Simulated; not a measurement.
# Ba2V2O6, r2SCAN: a self-consistent calculation at fixed positions

Program: an electronic-structure code (development build), plane waves with its own PAW datasets. The cell is a known structure type with other elements put in, at an estimated volume. It was generated, and needn't be a real material.

## Input

Lengths are in Å, energies in eV and positions fractional. Keys for the starting density, mixing and convergence are left out.

```yaml
crystal:
  lattice:
    - [-3.95015259, 2.81173943, 2.81991664]
    - [0.0, -2.81173943, 2.81991664]
    - [-3.95015259, -2.81173943, -2.81991664]
  atoms:
    - { symbol: Ba, position: [0.0, 0.0, 0.0] }
    - { symbol: Ba, position: [0.5, 0.0, 0.5] }
    - { symbol: V, position: [0.0062, 0.5124, 0.4938], spin: 2.0 }
    - { symbol: V, position: [0.5062, 0.5124, 0.9938], spin: 2.0 }
    - { symbol: O, position: [0.2437, 0.4874, 0.7563] }
    - { symbol: O, position: [0.7437, 0.4874, 0.2563] }
    - { symbol: O, position: [0.00262, 0.99184, 0.49738] }
    - { symbol: O, position: [0.50262, 0.99184, 0.99738] }
    - { symbol: O, position: [0.24592, 0.50524, 0.25408] }
    - { symbol: O, position: [0.74592, 0.50524, 0.75408] }
kpoints:
  mp_grid: { grid: [3, 5, 3], shift: [0.5, 0.5, 0.5] }
magnetization:
  spin_polarized: true
scf:
  occupations: { method: fermi_dirac, width: 0.011 }
hamiltonian:
  pseudopotentials: { kind: paw }
  xc: r2scan
basis:
  ecutwfc: 500
```

## Result

- Free energy: -21188.3880 eV per cell, -2118.8388 eV per atom (its zero depends on the PAW datasets)
- Energy extrapolated to zero smearing: -21188.3879 eV per cell
- Valence electrons: 82
- k-points at the start of the run: 23 (the crystal's symmetry wasn't imposed)
- Spin: collinear
- Total spin moment of the cell: about 2.0 μB

Electrons near each atom are the smooth valence density's integral over a sphere (radii in Å: Ba 1.40, V 1.40, O 0.95). The spheres may overlap, only waves up to 11 Å⁻¹ are summed, and the values aren't ionic charges. The spin moments are the program's own, from other spheres that don't overlap.

| Atom | Electrons | Spin moment, μB |
|---|---|---|
| Ba 1 | 7.44 | 0.00 |
| Ba 2 | 7.45 | 0.00 |
| V 3 | 12.93 | 0.85 |
| V 4 | 12.93 | 0.85 |
| O 5 | 5.72 | -0.05 |
| O 6 | 5.72 | -0.05 |
| O 7 | 5.73 | -0.02 |
| O 8 | 5.73 | -0.02 |
| O 9 | 5.72 | -0.04 |
| O 10 | 5.72 | -0.04 |

Long-wave Fourier components of the smooth valence density, as the integral over the cell of the density times exp(-iG·r), in electrons:

| h k l | d, Å | Re | Im |
|---|---|---|---|
| 0 1 0 | 3.982 | -19.0 | 1.58 |
| 1 0 -1 | 3.982 | -19.1 | 1.58 |
| 1 0 1 | 3.950 | -19.1 | 0.00 |
| 1 1 -1 | 2.820 | 12.7 | -1.44 |
| 1 -1 -1 | 2.812 | 13.0 | 0.00 |
| 0 0 2 | 2.804 | 12.9 | 2.65 |
| 1 1 1 | 2.804 | 12.8 | -2.65 |
| 1 -1 1 | 2.804 | 12.8 | 2.65 |
| 2 0 0 | 2.804 | 12.9 | -2.65 |
| 1 0 -2 | 2.517 | -0.03 | 0.00 |
| 2 0 -1 | 2.517 | -0.03 | 0.00 |
| 1 0 2 | 2.500 | -0.03 | 0.00 |
| 2 0 1 | 2.500 | -0.03 | 0.00 |
| 0 1 -2 | 2.295 | 12.1 | 3.50 |

This state isn't known to be the ground state.
